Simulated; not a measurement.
# S2O4ClEu, a composed functional: a self-consistent calculation at fixed positions

Program: an electronic-structure code (development build), plane waves with its own PAW datasets. The cell is a known structure type with other elements put in, then strained and with its atoms displaced. It was generated, and needn't be a real material.

## Input

Lengths are in Å, energies in eV and positions fractional. Keys for the starting density, mixing and convergence are left out.

```yaml
crystal:
  lattice:
    - [3.632463, -0.03078, 0.003178]
    - [-0.03078, 3.894444, -0.002691]
    - [0.007314, -0.006194, 8.266649]
  atoms:
    - { symbol: S, position: [0.556826, 0.498424, 0.688549] }
    - { symbol: S, position: [0.510936, 0.488576, 0.266863] }
    - { symbol: O, position: [0.535469, 0.988429, 0.856906] }
    - { symbol: O, position: [0.006598, 0.497242, 0.862144] }
    - { symbol: O, position: [0.478564, 0.990648, 0.149795] }
    - { symbol: O, position: [0.969628, 0.494666, 0.140877] }
    - { symbol: Cl, position: [0.992336, 0.018234, 0.501029] }
    - { symbol: Eu, position: [0.990825, 0.022439, 0.010368] }
kpoints:
  mp_grid: { grid: [5, 5, 2], shift: [0.0, 0.5, 0.5] }
magnetization:
  spin_polarized: false
scf:
  occupations: { method: fermi_dirac }
  lower_state_search: standard
hamiltonian:
  pseudopotentials: { kind: paw }
  xc: { exchange: r2scan, correlation: pbesol }
basis:
  ecutwfc: 500
```

## Result

- Free energy: -13960.1916 eV per cell, -1745.0240 eV per atom (its zero depends on the PAW datasets)
- Energy extrapolated to zero smearing: -13960.1059 eV per cell
- Valence electrons: 60
- k-points at the start of the run: 25
- Spin: not polarised

Electrons near each atom are the smooth valence density's integral over a sphere (radii in Å: S 1.32, O 0.95, Cl 1.28, Eu 1.40). The spheres may overlap, only waves up to 11 Å⁻¹ are summed, and the values aren't ionic charges.

| Atom | Electrons |
|---|---|
| S 1 | 4.62 |
| S 2 | 4.91 |
| O 3 | 5.57 |
| O 4 | 5.52 |
| O 5 | 5.65 |
| O 6 | 5.65 |
| Cl 7 | 6.08 |
| Eu 8 | 15.20 |

Long-wave Fourier components of the smooth valence density, as its integral over the cell times exp(-iG·r), in electrons:

| h k l | d, Å | Re | Im |
|---|---|---|---|
| 0 0 1 | 8.267 | 20.8 | -1.46 |
| 0 0 2 | 4.133 | 6.16 | -3.17 |
| 0 1 0 | 3.894 | 9.53 | -2.04 |
| 1 0 0 | 3.632 | 9.49 | 3.31 |
| 0 1 -1 | 3.525 | 8.11 | -0.25 |
| 0 1 1 | 3.521 | 7.33 | -1.30 |
| 1 0 1 | 3.327 | 6.95 | 0.60 |
| 1 0 -1 | 3.323 | 9.23 | 0.83 |
| 0 1 -2 | 2.836 | 15.2 | -1.44 |
| 0 1 2 | 2.832 | 14.6 | -1.66 |
| 0 0 3 | 2.756 | -7.06 | 0.08 |
| 1 0 2 | 2.731 | 15.6 | -0.23 |
| 1 0 -2 | 2.726 | 15.6 | 0.27 |
| 1 -1 0 | 2.678 | -1.20 | 1.68 |

This state isn't known to be the ground state.
